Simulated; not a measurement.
# Au2I6Cs2, PBE: a self-consistent calculation at fixed positions

Program: an electronic-structure code (development build), plane waves with its own PAW datasets. The cell is a slab in vacuum. It was generated, and needn't be a real material.

## Input

Lengths are in Å, energies in eV and positions fractional. Keys for the starting density, mixing and convergence are left out.

```yaml
crystal:
  lattice:
    - [8.005788, 0.0, 0.0]
    - [-0.259031, 8.214505, 0.0]
    - [0.0, 0.0, 17.754513]
  atoms:
    - { symbol: Au, position: [0.396918, 0.370373, 0.250907] }
    - { symbol: Au, position: [0.878344, 0.877231, 0.258804] }
    - { symbol: I, position: [0.648124, 0.60015, 0.242551] }
    - { symbol: I, position: [0.610247, 0.168912, 0.264416] }
    - { symbol: I, position: [0.152851, 0.155436, 0.255971] }
    - { symbol: I, position: [0.197221, 0.602223, 0.259527] }
    - { symbol: I, position: [0.890612, 0.885486, 0.116363] }
    - { symbol: I, position: [0.397671, 0.399269, 0.072912] }
    - { symbol: Cs, position: [0.866778, 0.384008, 0.106126] }
    - { symbol: Cs, position: [0.401669, 0.899998, 0.091588] }
kpoints:
  mp_grid: { grid: [3, 3, 1], shift: [0.0, 0.0, 0.0] }
magnetization:
  spin_polarized: false
scf:
  occupations: { method: fermi_dirac }
  lower_state_search: "off"
hamiltonian:
  pseudopotentials: { kind: paw }
  xc: pbe
basis:
  ecutwfc: 420
```

## Result

- Free energy: -82722.1064 eV per cell, -8272.2106 eV per atom (its zero depends on the PAW datasets)
- Energy extrapolated to zero smearing: -82722.0708 eV per cell
- Valence electrons: 158
- k-points at the start of the run: 5
- Spin: not polarised

Electrons near each atom are the smooth valence density's integral over a sphere (radii in Å: Au 1.40, I 1.40, Cs 1.40). The spheres may overlap, only waves up to 11 Å⁻¹ are summed, and the values aren't ionic charges.

| Atom | Electrons |
|---|---|
| Au 1 | 18.07 |
| Au 2 | 17.71 |
| I 3 | 15.09 |
| I 4 | 15.21 |
| I 5 | 15.10 |
| I 6 | 15.14 |
| I 7 | 15.14 |
| I 8 | 15.10 |
| Cs 9 | 6.69 |
| Cs 10 | 6.67 |

Long-wave Fourier components of the smooth valence density, as the integral over the cell of the density times exp(-iG·r), in electrons:

| h k l | d, Å | Re | Im |
|---|---|---|---|
| 0 0 1 | 17.755 | 37.8 | -133 |
| 0 0 2 | 8.877 | -82.3 | -36.4 |
| 0 1 0 | 8.214 | -8.89 | -8.29 |
| 1 0 0 | 8.002 | -10.3 | -1.92 |
| 0 1 1 | 7.455 | -9.87 | 6.13 |
| 0 1 -1 | 7.455 | 2.88 | -6.08 |
| 1 0 1 | 7.295 | -4.10 | 6.25 |
| 1 0 -1 | 7.295 | -3.97 | -6.17 |
| 0 1 2 | 6.029 | 6.47 | 5.28 |
| 0 1 -2 | 6.029 | -1.21 | 3.02 |
| 1 0 2 | 5.944 | 5.17 | -1.60 |
| 1 0 -2 | 5.944 | -3.55 | -1.23 |
| 0 0 3 | 5.918 | -0.38 | 51.5 |
| 1 -1 0 | 5.824 | 51.9 | -4.91 |

This state isn't known to be the ground state.
